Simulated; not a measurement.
# Rh4Sr2, PBE0: a self-consistent calculation at fixed positions

Program: an electronic-structure code (development build), plane waves with its own PAW datasets. The cell is a known structure type with other elements put in, at an estimated volume. It was generated, and needn't be a real material.

## Input

Lengths are in Å, energies in eV and positions fractional. Keys for the starting density, mixing and convergence are left out.

```yaml
crystal:
  lattice:
    - [0.0, 4.361212, 0.0]
    - [4.361212, 0.0, 0.0]
    - [2.180606, 2.180606, -6.795353]
  atoms:
    - { symbol: Rh, position: [0.414, 0.414, 0.172] }
    - { symbol: Rh, position: [0.164, 0.664, 0.672] }
    - { symbol: Rh, position: [0.336, 0.836, 0.328] }
    - { symbol: Rh, position: [0.586, 0.586, 0.828] }
    - { symbol: Sr, position: [0.0, 0.0, 0.0] }
    - { symbol: Sr, position: [0.75, 0.25, 0.5] }
kpoints:
  mp_grid: { grid: [3, 3, 2], shift: [0, 0, 0] }
magnetization:
  spin_polarized: false
scf:
  occupations: { method: fermi_dirac }
hamiltonian:
  pseudopotentials: { kind: paw }
  xc: pbe0
basis:
  ecutwfc: 420
```

## Result

The hybrid ran on the mesh above. Its free energy and density were then corrected to a 4×4×3 mesh, by adding the change that a PBE run showed between the two meshes.

- Free energy: -32709.7493 eV per cell, -5451.6249 eV per atom (its zero depends on the PAW datasets)
- Valence electrons: 88
- k-points at the start of the run: 8
- Spin: not polarised

Electrons near each atom are the smooth valence density's integral over a sphere (radii in Å: Rh 1.40, Sr 1.40). The spheres may overlap, only waves up to 11 Å⁻¹ are summed, and the values aren't ionic charges.

| Atom | Electrons |
|---|---|
| Rh 1 | 16.51 |
| Rh 2 | 16.51 |
| Rh 3 | 16.51 |
| Rh 4 | 16.51 |
| Sr 5 | 8.09 |
| Sr 6 | 8.09 |

Long-wave Fourier components of the smooth valence density, as its integral over the cell times exp(-iG·r), in electrons:

| h k l | d, Å | Re | Im |
|---|---|---|---|
| 0 1 0 | 4.153 | -16.3 | 16.3 |
| 0 1 1 | 4.153 | -16.3 | -16.3 |
| 1 0 0 | 4.153 | -16.3 | -16.3 |
| 1 0 1 | 4.153 | -16.3 | 16.3 |
| 0 0 2 | 3.398 | -15.7 | 0.00 |
| 0 1 2 | 3.142 | 5.92 | -5.92 |
| 0 1 -1 | 3.142 | 5.92 | 5.92 |
| 1 0 2 | 3.142 | 5.92 | 5.92 |
| 1 0 -1 | 3.142 | 5.92 | -5.92 |
| 1 1 0 | 2.808 | 27.5 | 0.00 |
| 1 1 2 | 2.808 | 27.5 | 0.00 |
| 1 -1 1 | 2.808 | 27.5 | 0.00 |
| 1 -1 -1 | 2.808 | 27.5 | 0.00 |
| 0 1 3 | 2.307 | 18.0 | 18.0 |

This state isn't known to be the ground state.
